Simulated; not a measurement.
# Na2Be2S2, PBE: a self-consistent calculation at fixed positions

Program: an electronic-structure code (development build), plane waves with its own PAW datasets. The cell is a known structure type with other elements put in, at an estimated volume. It was generated, and needn't be a real material.

## Input

Lengths are in Å, energies in eV and positions fractional. Keys for the starting density, mixing and convergence are left out.

```yaml
crystal:
  lattice:
    - [3.885587, 0.0, 0.0]
    - [-1.942794, 3.36502, 0.0]
    - [0.0, 0.0, 9.101632]
  atoms:
    - { symbol: Na, position: [0.0, 0.0, 0.0] }
    - { symbol: Na, position: [0.0, 0.0, 0.5] }
    - { symbol: Be, position: [0.3333, 0.6667, 0.75] }
    - { symbol: Be, position: [0.6666, 0.3333, 0.25] }
    - { symbol: S, position: [0.3333, 0.6667, 0.25] }
    - { symbol: S, position: [0.6666, 0.3333, 0.75] }
kpoints:
  mp_grid: { grid: [5, 5, 2], shift: [0.0, 0.0, 0.5] }
magnetization:
  spin_polarized: false
scf:
  occupations: { method: fermi_dirac, width: 0.0999 }
  lower_state_search: "off"
hamiltonian:
  pseudopotentials: { kind: paw }
  xc: pbe
basis:
  ecutwfc: 420
```

## Result

- Free energy: -4964.1839 eV per cell, -827.3640 eV per atom (its zero depends on the PAW datasets)
- Energy extrapolated to zero smearing: -4964.1288 eV per cell
- Valence electrons: 34
- k-points at the start of the run: 9
- Spin: not polarised

Electrons near each atom are the smooth valence density's integral over a sphere (radii in Å: Na 1.40, Be 1.31, S 1.32). The spheres may overlap, only waves up to 11 Å⁻¹ are summed, and the values aren't ionic charges.

| Atom | Electrons |
|---|---|
| Na 1 | 8.24 |
| Na 2 | 8.24 |
| Be 3 | 1.73 |
| Be 4 | 1.73 |
| S 5 | 5.31 |
| S 6 | 5.31 |

Long-wave Fourier components of the smooth valence density, as its integral over the cell times exp(-iG·r), in electrons:

| h k l | d, Å | Re | Im |
|---|---|---|---|
| 0 0 2 | 4.551 | 4.76 | 0.00 |
| 0 1 0 | 3.365 | 9.99 | 0.00 |
| 1 -1 0 | 3.365 | 9.99 | 0.00 |
| 1 0 0 | 3.365 | 9.99 | 0.00 |
| 0 1 1 | 3.156 | 3.96 | 0.00 |
| 0 1 -1 | 3.156 | -3.96 | 0.00 |
| 1 0 1 | 3.156 | -3.96 | 0.00 |
| 1 0 -1 | 3.156 | 3.96 | 0.00 |
| 1 -1 1 | 3.156 | 3.96 | 0.00 |
| 1 -1 -1 | 3.156 | -3.96 | 0.00 |
| 0 1 2 | 2.706 | 15.2 | 0.00 |
| 0 1 -2 | 2.706 | 15.2 | 0.00 |
| 1 0 2 | 2.706 | 15.2 | 0.00 |
| 1 0 -2 | 2.706 | 15.2 | 0.00 |

This state isn't known to be the ground state.
